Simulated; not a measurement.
# LiBr, a composed functional: a self-consistent calculation at fixed positions

Program: an electronic-structure code (development build), plane waves with its own PAW datasets. The cell is a known structure type with other elements put in, at an estimated volume. It was generated, and needn't be a real material.

## Input

Lengths are in Å, energies in eV and positions fractional. Keys for the starting density, mixing and convergence are left out.

```yaml
crystal:
  lattice:
    - [0.0, 2.70099, 2.70099]
    - [2.70099, 0.0, 2.70099]
    - [2.70099, 2.70099, 0.0]
  atoms:
    - { symbol: Li, position: [0.0, 0.0, 0.0] }
    - { symbol: Br, position: [0.5, 0.5, 0.5] }
kpoints:
  mp_grid: { grid: [4, 4, 4], shift: [0, 0, 0] }
magnetization:
  spin_polarized: false
scf:
  occupations: { method: gaussian, width: 0.0135 }
hamiltonian:
  pseudopotentials: { kind: paw }
  xc:
    exchange: pbe
    correlation: pbe
    exx: { coeff: 0.161, omega: 0.152 }
basis:
  ecutwfc: 420
```

## Result

The hybrid ran on the mesh above. Its free energy and density were then corrected to a 6×6×6 mesh, by adding the change that a PBE run showed between the two meshes.

- Free energy: -2992.3007 eV per cell, -1496.1504 eV per atom (its zero depends on the PAW datasets)
- Valence electrons: 10
- k-points at the start of the run: 8
- Spin: not polarised

Electrons near each atom are the smooth valence density's integral over a sphere (radii in Å: Li 1.40, Br 1.40). The spheres may overlap, only waves up to 11 Å⁻¹ are summed, and the values aren't ionic charges.

| Atom | Electrons |
|---|---|
| Li 1 | 2.60 |
| Br 2 | 6.18 |

Long-wave Fourier components of the smooth valence density, as its integral over the cell times exp(-iG·r), in electrons:

| h k l | d, Å | Re | Im |
|---|---|---|---|
| 0 0 1 | 3.119 | -1.26 | 0.00 |
| 0 1 0 | 3.119 | -1.26 | 0.00 |
| 1 0 0 | 3.119 | -1.26 | 0.00 |
| 1 1 1 | 3.119 | -1.26 | 0.00 |
| 0 1 1 | 2.701 | 4.02 | 0.00 |
| 1 0 1 | 2.701 | 4.02 | 0.00 |
| 1 1 0 | 2.701 | 4.02 | 0.00 |
| 0 1 -1 | 1.910 | 2.00 | 0.00 |
| 1 0 -1 | 1.910 | 2.00 | 0.00 |
| 1 1 2 | 1.910 | 2.00 | 0.00 |
| 1 2 1 | 1.910 | 2.00 | 0.00 |
| 1 -1 0 | 1.910 | 2.00 | 0.00 |
| 2 1 1 | 1.910 | 2.00 | 0.00 |
| 0 1 2 | 1.629 | 1.30 | 0.00 |

This state isn't known to be the ground state.
